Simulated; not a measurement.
# Cl2N2Ti2, r2SCAN: a self-consistent calculation at fixed positions

Program: an electronic-structure code (development build), plane waves with its own PAW datasets. The cell is a slab in vacuum. It was generated, and needn't be a real material.

## Input

Lengths are in Å, energies in eV and positions fractional. Keys for the starting density, mixing and convergence are left out.

```yaml
crystal:
  lattice:
    - [3.315973, 0.0, 0.0]
    - [0.132801, 7.824614, 0.0]
    - [0.0, 0.0, 19.21243258]
  atoms:
    - { symbol: Cl, position: [0.029222, 0.374207, 0.44242185], spin: 0.0 }
    - { symbol: Cl, position: [0.535895, 0.668507, 0.55074883], spin: 0.0 }
    - { symbol: "N", position: [0.965086, 0.9483, 0.44768492], spin: 0.0 }
    - { symbol: "N", position: [0.563798, 0.062405, 0.55417933], spin: 0.0 }
    - { symbol: Ti, position: [0.525768, 0.125422, 0.45061035], spin: 1.0 }
    - { symbol: Ti, position: [0.058337, 0.931118, 0.55757815], spin: 1.0 }
kpoints:
  mp_grid: { grid: [5, 3, 1], shift: [0.5, 0.5, 0.0] }
magnetization:
  spin_polarized: true
scf:
  occupations: { method: gaussian, width: 0.1036 }
hamiltonian:
  pseudopotentials: { kind: paw }
  xc: r2scan
efield:
  axis: 3
  dipole_correction: true
  amplitude: 0.282
basis:
  ecutwfc: 500
```

## Result

- Free energy: -7952.1893 eV per cell, -1325.3649 eV per atom (its zero depends on the PAW datasets)
- Energy extrapolated to zero smearing: -7952.1893 eV per cell
- Valence electrons: 48
- k-points at the start of the run: 8
- Spin: collinear, with every site's spin moment under 0.01 μB

Electrons near each atom are the smooth valence density's integral over a sphere (radii in Å: Cl 1.28, N 1.02, Ti 1.40). The spheres may overlap, only waves up to 11 Å⁻¹ are summed, and the values aren't ionic charges.

| Atom | Electrons |
|---|---|
| Cl 1 | 6.20 |
| Cl 2 | 6.18 |
| N 3 | 4.66 |
| N 4 | 4.89 |
| Ti 5 | 10.89 |
| Ti 6 | 11.11 |

Long-wave Fourier components of the smooth valence density, as its integral over the cell times exp(-iG·r), in electrons:

| h k l | d, Å | Re | Im |
|---|---|---|---|
| 0 0 1 | 19.212 | -44.7 | 0.29 |
| 0 0 2 | 9.606 | 35.4 | -0.49 |
| 0 1 0 | 7.825 | 18.6 | -2.32 |
| 0 1 1 | 7.247 | -23.3 | 3.86 |
| 0 1 -1 | 7.247 | -11.5 | 0.53 |
| 0 0 3 | 6.404 | -22.5 | 0.53 |
| 0 1 2 | 6.067 | 24.8 | -4.73 |
| 0 1 -2 | 6.067 | 3.52 | 1.06 |
| 0 1 3 | 4.956 | -22.9 | 4.72 |
| 0 1 -3 | 4.956 | 4.08 | -2.08 |
| 0 0 4 | 4.803 | 8.58 | -0.35 |
| 0 1 4 | 4.093 | 18.0 | -3.85 |
| 0 1 -4 | 4.093 | -10.2 | 2.37 |
| 0 2 0 | 3.912 | 9.04 | -1.78 |

This state isn't known to be the ground state.
